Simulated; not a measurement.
# O6Ba2SbBi, PBE: a self-consistent calculation at fixed positions

Program: an electronic-structure code (development build), plane waves with its own PAW datasets. The cell is strained, with displaced atoms. It was generated, and needn't be a real material.

## Input

Lengths are in Å, energies in eV and positions fractional. Keys for the starting density, mixing and convergence are left out.

```yaml
crystal:
  lattice:
    - [6.058095, -0.03868, 0.018291]
    - [2.979177, 5.080554, -0.025935]
    - [3.016558, 1.641542, 4.956983]
  atoms:
    - { symbol: O, position: [0.233124, 0.306145, 0.731236] }
    - { symbol: O, position: [0.731436, 0.219155, 0.331932] }
    - { symbol: O, position: [0.317531, 0.731868, 0.220893] }
    - { symbol: O, position: [0.767281, 0.695609, 0.28049] }
    - { symbol: O, position: [0.255027, 0.776003, 0.707749] }
    - { symbol: O, position: [0.711507, 0.278005, 0.751549] }
    - { symbol: Ba, position: [0.253778, 0.254244, 0.272114] }
    - { symbol: Ba, position: [0.74752, 0.741449, 0.737585] }
    - { symbol: Sb, position: [0.478893, 0.520236, 0.505549] }
    - { symbol: Bi, position: [0.013196, 0.989569, 0.990541] }
kpoints:
  mp_grid: { grid: [4, 4, 4], shift: [0.5, 0.0, 0.0] }
magnetization:
  spin_polarized: false
scf:
  occupations: { method: methfessel_paxton, width: 0.1421 }
  lower_state_search: "off"
hamiltonian:
  pseudopotentials: { kind: paw }
  xc: pbe
basis:
  ecutwfc: 420
```

## Result

- Free energy: -34189.1472 eV per cell, -3418.9147 eV per atom (its zero depends on the PAW datasets)
- Energy extrapolated to zero smearing: -34189.1472 eV per cell
- Valence electrons: 86
- k-points at the start of the run: 32
- Spin: not polarised

Electrons near each atom are the smooth valence density's integral over a sphere (radii in Å: O 0.95, Ba 1.40, Sb 1.40, Bi 1.40). The spheres may overlap, only waves up to 11 Å⁻¹ are summed, and the values aren't ionic charges.

| Atom | Electrons |
|---|---|
| O 1 | 5.73 |
| O 2 | 5.68 |
| O 3 | 5.72 |
| O 4 | 5.70 |
| O 5 | 5.81 |
| O 6 | 5.67 |
| Ba 7 | 7.37 |
| Ba 8 | 7.39 |
| Sb 9 | 14.02 |
| Bi 10 | 12.82 |

Long-wave Fourier components of the smooth valence density, as the integral over the cell of the density times exp(-iG·r), in electrons:

| h k l | d, Å | Re | Im |
|---|---|---|---|
| 0 0 1 | 4.959 | -6.64 | 1.75 |
| 1 0 0 | 4.930 | -3.83 | -2.01 |
| 1 1 1 | 4.878 | -1.74 | 0.88 |
| 0 1 0 | 4.846 | -4.23 | 2.18 |
| 1 0 1 | 4.309 | 20.2 | 0.01 |
| 1 1 0 | 4.255 | 20.4 | -0.83 |
| 0 1 1 | 4.177 | 20.4 | 0.97 |
| 2 1 1 | 3.029 | 15.2 | 1.67 |
| 0 1 -1 | 3.026 | 14.1 | 1.47 |
| 1 0 -1 | 3.019 | 14.3 | -2.61 |
| 1 1 2 | 3.013 | 15.4 | 0.18 |
| 1 -1 0 | 2.985 | 14.0 | 1.25 |
| 1 2 1 | 2.944 | 14.4 | -0.30 |
| 1 0 2 | 2.600 | -7.21 | 1.11 |

This state isn't known to be the ground state.
